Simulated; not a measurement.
# Br6Pb2Cs2, PBE: a self-consistent calculation at fixed positions

Program: an electronic-structure code (development build), plane waves with its own PAW datasets. The cell is a crystal's, with a point defect. It was generated, and needn't be a real material.

## Input

Lengths are in Å, energies in eV and positions fractional. Keys for the starting density, mixing and convergence are left out.

```yaml
crystal:
  lattice:
    - [11.654037, -0.033061, 0.050489]
    - [-0.01653, 5.791391, 0.009655]
    - [0.025244, 0.009655, 5.706296]
  atoms:
    - { symbol: Br, position: [0.00132, 0.533454, 0.525712] }
    - { symbol: Br, position: [0.506235, 0.511077, 0.482833] }
    - { symbol: Br, position: [0.264485, 0.038412, 0.53462] }
    - { symbol: Br, position: [0.755969, 0.000342, 0.537315] }
    - { symbol: Br, position: [0.254374, 0.556358, 0.005298] }
    - { symbol: Pb, position: [0.769182, 0.500519, 0.013547] }
    - { symbol: Pb, position: [0.230736, 0.519276, 0.533596] }
    - { symbol: Br, position: [0.721491, 0.45221, 0.521532] }
    - { symbol: Cs, position: [0.012371, 0.978088, 0.02736] }
    - { symbol: Cs, position: [0.513654, 0.039718, 0.956506] }
kpoints:
  mp_grid: { grid: [2, 3, 3], shift: [0.5, 0.5, 0.5] }
magnetization:
  spin_polarized: false
scf:
  occupations: { method: fermi_dirac }
  lower_state_search: "off"
hamiltonian:
  pseudopotentials: { kind: paw }
  xc: pbe
basis:
  ecutwfc: 420
```

## Result

- Free energy: -51860.3582 eV per cell, -5186.0358 eV per atom (its zero depends on the PAW datasets)
- Energy extrapolated to zero smearing: -51860.2332 eV per cell
- Valence electrons: 88
- k-points at the start of the run: 9
- Spin: not polarised

Electrons near each atom are the smooth valence density's integral over a sphere (radii in Å: Br 1.40, Pb 1.40, Cs 1.40). The spheres may overlap, only waves up to 11 Å⁻¹ are summed, and the values aren't ionic charges.

| Atom | Electrons |
|---|---|
| Br 1 | 6.09 |
| Br 2 | 6.09 |
| Br 3 | 6.10 |
| Br 4 | 6.02 |
| Br 5 | 6.12 |
| Pb 6 | 11.86 |
| Pb 7 | 11.95 |
| Br 8 | 6.10 |
| Cs 9 | 6.67 |
| Cs 10 | 6.67 |

Long-wave Fourier components of the smooth valence density, as its integral over the cell times exp(-iG·r), in electrons:

| h k l | d, Å | Re | Im |
|---|---|---|---|
| 1 0 0 | 11.654 | 1.46 | 0.09 |
| 2 0 0 | 5.827 | -20.2 | -2.71 |
| 0 1 0 | 5.791 | -20.7 | 1.30 |
| 0 0 1 | 5.706 | -9.36 | 5.40 |
| 1 -1 0 | 5.198 | -5.16 | -3.43 |
| 1 1 0 | 5.174 | 1.88 | 3.60 |
| 1 0 1 | 5.143 | 3.24 | 9.65 |
| 1 0 -1 | 5.107 | -0.77 | 11.9 |
| 2 -1 0 | 4.119 | 18.5 | 0.90 |
| 2 1 0 | 4.096 | 18.2 | 1.41 |
| 2 0 1 | 4.095 | 8.96 | 1.20 |
| 0 1 1 | 4.072 | 9.37 | 1.62 |
| 2 0 -1 | 4.059 | 7.48 | 6.81 |
| 0 1 -1 | 4.058 | 8.29 | 0.41 |

This state isn't known to be the ground state.
